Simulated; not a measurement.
# Cd2C4N4, r2SCAN: a self-consistent calculation at fixed positions

Program: an electronic-structure code (development build), plane waves with its own PAW datasets. The cell is strained, with displaced atoms. It was generated, and needn't be a real material. It carries a charge of +2 e.

## Input

Lengths are in Å, energies in eV and positions fractional. Keys for the starting density, mixing and convergence are left out.

```yaml
crystal:
  lattice:
    - [6.535154, 0.02966, 0.298317]
    - [0.02966, 6.350654, 0.138398]
    - [0.298317, 0.138398, 6.382957]
  atoms:
    - { symbol: Cd, position: [0.491355, 0.489169, 0.507227] }
    - { symbol: C, position: [0.186345, 0.167884, 0.202628] }
    - { symbol: C, position: [0.188294, 0.812109, 0.801761] }
    - { symbol: C, position: [0.79268, 0.812743, 0.19532] }
    - { symbol: C, position: [0.814044, 0.189393, 0.809965] }
    - { symbol: Cd, position: [0.002339, 0.983684, 0.006233] }
    - { symbol: "N", position: [0.303555, 0.304419, 0.310128] }
    - { symbol: "N", position: [0.295984, 0.701114, 0.690537] }
    - { symbol: "N", position: [0.694804, 0.684482, 0.305667] }
    - { symbol: "N", position: [0.685529, 0.309739, 0.698242] }
kpoints:
  mp_grid: { grid: [3, 3, 3], shift: [0.0, 0.0, 0.0] }
magnetization:
  spin_polarized: false
scf:
  occupations: { method: tetrahedron }
  lower_state_search: "off"
hamiltonian:
  pseudopotentials: { kind: paw }
  xc: r2scan
total_charge: 2
basis:
  ecutwfc: 500
```

## Result

- Free energy: -19069.6716 eV per cell, -1906.9672 eV per atom (its zero depends on the PAW datasets)
- Valence electrons: 74
- k-points at the start of the run: 14
- Spin: not polarised

Electrons near each atom are the smooth valence density's integral over a sphere (radii in Å: Cd 1.40, C 1.06, N 1.02). The spheres may overlap, only waves up to 11 Å⁻¹ are summed, and the values aren't ionic charges.

| Atom | Electrons |
|---|---|
| Cd 1 | 18.68 |
| C 2 | 3.60 |
| C 3 | 4.36 |
| C 4 | 4.35 |
| C 5 | 3.71 |
| Cd 6 | 19.01 |
| N 7 | 4.68 |
| N 8 | 5.16 |
| N 9 | 5.16 |
| N 10 | 4.80 |

Long-wave Fourier components of the smooth valence density, as the integral over the cell of the density times exp(-iG·r), in electrons:

| h k l | d, Å | Re | Im |
|---|---|---|---|
| 1 0 0 | 6.514 | -1.20 | -1.24 |
| 0 0 1 | 6.358 | -1.79 | 0.12 |
| 0 1 0 | 6.346 | -0.86 | 1.02 |
| 1 0 1 | 4.775 | 36.9 | 0.14 |
| 0 1 1 | 4.591 | 36.2 | 1.24 |
| 1 1 0 | 4.560 | 36.3 | 2.77 |
| 1 -1 0 | 4.532 | 36.0 | -2.94 |
| 0 1 -1 | 4.398 | 35.5 | 4.16 |
| 1 0 -1 | 4.354 | 34.8 | 2.35 |
| 1 1 1 | 3.885 | -0.60 | 20.8 |
| 1 -1 1 | 3.750 | 0.05 | -22.3 |
| 1 -1 -1 | 3.633 | -0.64 | 19.3 |
| 1 1 -1 | 3.549 | 1.04 | -21.0 |
| 2 0 0 | 3.257 | 10.5 | -0.01 |

This state isn't known to be the ground state.
